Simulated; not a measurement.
# S2LuRb, PBE with spin-orbit coupling: a self-consistent calculation at fixed positions

Program: an electronic-structure code (development build), plane waves with its own PAW datasets. The cell is a known structure type with other elements put in, then strained and with its atoms displaced. It was generated, and needn't be a real material.

## Input

Lengths are in Å, energies in eV and positions fractional. Keys for the starting density, mixing and convergence are left out.

```yaml
crystal:
  lattice:
    - [3.988112, 0.00194, 0.036818]
    - [-1.992376, 3.458239, 0.009293]
    - [0.069061, -2.245163, 7.538873]
  atoms:
    - { symbol: S, position: [0.186495, 0.422972, 0.686477] }
    - { symbol: S, position: [0.77313, 0.534877, 0.301251] }
    - { symbol: Lu, position: [0.512342, 0.00244, 0.480528] }
    - { symbol: Rb, position: [0.038326, 0.002589, 0.989968] }
kpoints:
  mp_grid: { grid: [5, 5, 3], shift: [0.5, 0.5, 0.5] }
magnetization:
  noncollinear: true
  spin_orbit: true
scf:
  occupations: { method: gaussian, width: 0.0405 }
hamiltonian:
  pseudopotentials: { kind: paw_fr }
  xc: pbe
basis:
  ecutwfc: 420
```

## Result

- Free energy: -19828.7068 eV per cell, -4957.1767 eV per atom (its zero depends on the PAW datasets)
- Energy extrapolated to zero smearing: -19828.7068 eV per cell
- Valence electrons: 46
- k-points at the start of the run: 38
- Spin: spinor wavefunctions, with every site's spin moment under 0.01 μB

Electrons near each atom are the smooth valence density's integral over a sphere (radii in Å: S 1.32, Lu 1.40, Rb 1.40). The spheres may overlap, only waves up to 11 Å⁻¹ are summed, and the values aren't ionic charges.

| Atom | Electrons |
|---|---|
| S 1 | 5.38 |
| S 2 | 5.45 |
| Lu 3 | 22.82 |
| Rb 4 | 7.49 |

Long-wave Fourier components of the smooth valence density, as its integral over the cell times exp(-iG·r), in electrons:

| h k l | d, Å | Re | Im |
|---|---|---|---|
| 0 0 1 | 7.556 | -19.1 | -2.45 |
| 0 0 2 | 3.778 | 18.3 | 4.88 |
| 1 0 0 | 3.429 | -11.8 | 0.50 |
| 0 1 -1 | 3.411 | -13.3 | 2.14 |
| 1 -1 0 | 3.410 | -13.0 | 0.05 |
| 0 1 0 | 3.323 | 16.9 | -1.16 |
| 1 -1 1 | 3.311 | 16.6 | 0.12 |
| 1 0 -1 | 3.284 | 15.9 | -5.54 |
| 1 0 1 | 2.982 | 25.4 | 0.74 |
| 1 -1 -1 | 2.939 | 25.3 | -4.46 |
| 0 1 -2 | 2.932 | 25.2 | -4.64 |
| 0 1 1 | 2.771 | -9.58 | -1.04 |
| 1 -1 2 | 2.758 | -9.63 | -3.13 |
| 1 0 -2 | 2.717 | -10.0 | 3.94 |

This state isn't known to be the ground state.
